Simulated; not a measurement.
# LuZn, PBE: a self-consistent calculation at fixed positions

Program: an electronic-structure code (development build), plane waves with its own PAW datasets. The cell is a known structure type with other elements put in, at an estimated volume. It was generated, and needn't be a real material.

## Input

Lengths are in Å, energies in eV and positions fractional. Keys for the starting density, mixing and convergence are left out.

```yaml
crystal:
  lattice:
    - [0.0, 2.822657, 2.822657]
    - [2.822657, 0.0, 2.822657]
    - [2.822657, 2.822657, 0.0]
  atoms:
    - { symbol: Lu, position: [0.0, 0.0, 0.0] }
    - { symbol: Zn, position: [0.5, 0.5, 0.5] }
kpoints:
  mp_grid: { grid: [6, 6, 6], shift: [0.0, 0.0, 0.0] }
magnetization:
  spin_polarized: false
scf:
  occupations: { method: cold, width: 0.2616 }
  lower_state_search: "off"
hamiltonian:
  pseudopotentials: { kind: paw }
  xc: pbe
basis:
  ecutwfc: 420
```

## Result

- Free energy: -18051.4147 eV per cell, -9025.7074 eV per atom (its zero depends on the PAW datasets)
- Energy extrapolated to zero smearing: -18051.4150 eV per cell
- Valence electrons: 37
- k-points at the start of the run: 16
- Spin: not polarised

Electrons near each atom are the smooth valence density's integral over a sphere (radii in Å: Lu 1.40, Zn 1.40). The spheres may overlap, only waves up to 11 Å⁻¹ are summed, and the values aren't ionic charges.

| Atom | Electrons |
|---|---|
| Lu 1 | 22.81 |
| Zn 2 | 11.32 |

Long-wave Fourier components of the smooth valence density, as its integral over the cell times exp(-iG·r), in electrons:

| h k l | d, Å | Re | Im |
|---|---|---|---|
| 0 0 1 | 3.259 | 9.12 | 0.00 |
| 0 1 0 | 3.259 | 9.12 | 0.00 |
| 1 0 0 | 3.259 | 9.12 | 0.00 |
| 1 1 1 | 3.259 | 9.12 | 0.00 |
| 0 1 1 | 2.823 | 24.5 | 0.00 |
| 1 0 1 | 2.823 | 24.5 | 0.00 |
| 1 1 0 | 2.823 | 24.5 | 0.00 |
| 0 1 -1 | 1.996 | 18.9 | 0.00 |
| 1 0 -1 | 1.996 | 18.9 | 0.00 |
| 1 1 2 | 1.996 | 18.9 | 0.00 |
| 1 -1 0 | 1.996 | 18.9 | 0.00 |
| 1 2 1 | 1.996 | 18.9 | 0.00 |
| 2 1 1 | 1.996 | 18.9 | 0.00 |
| 0 1 2 | 1.702 | 4.94 | 0.00 |

This state isn't known to be the ground state.
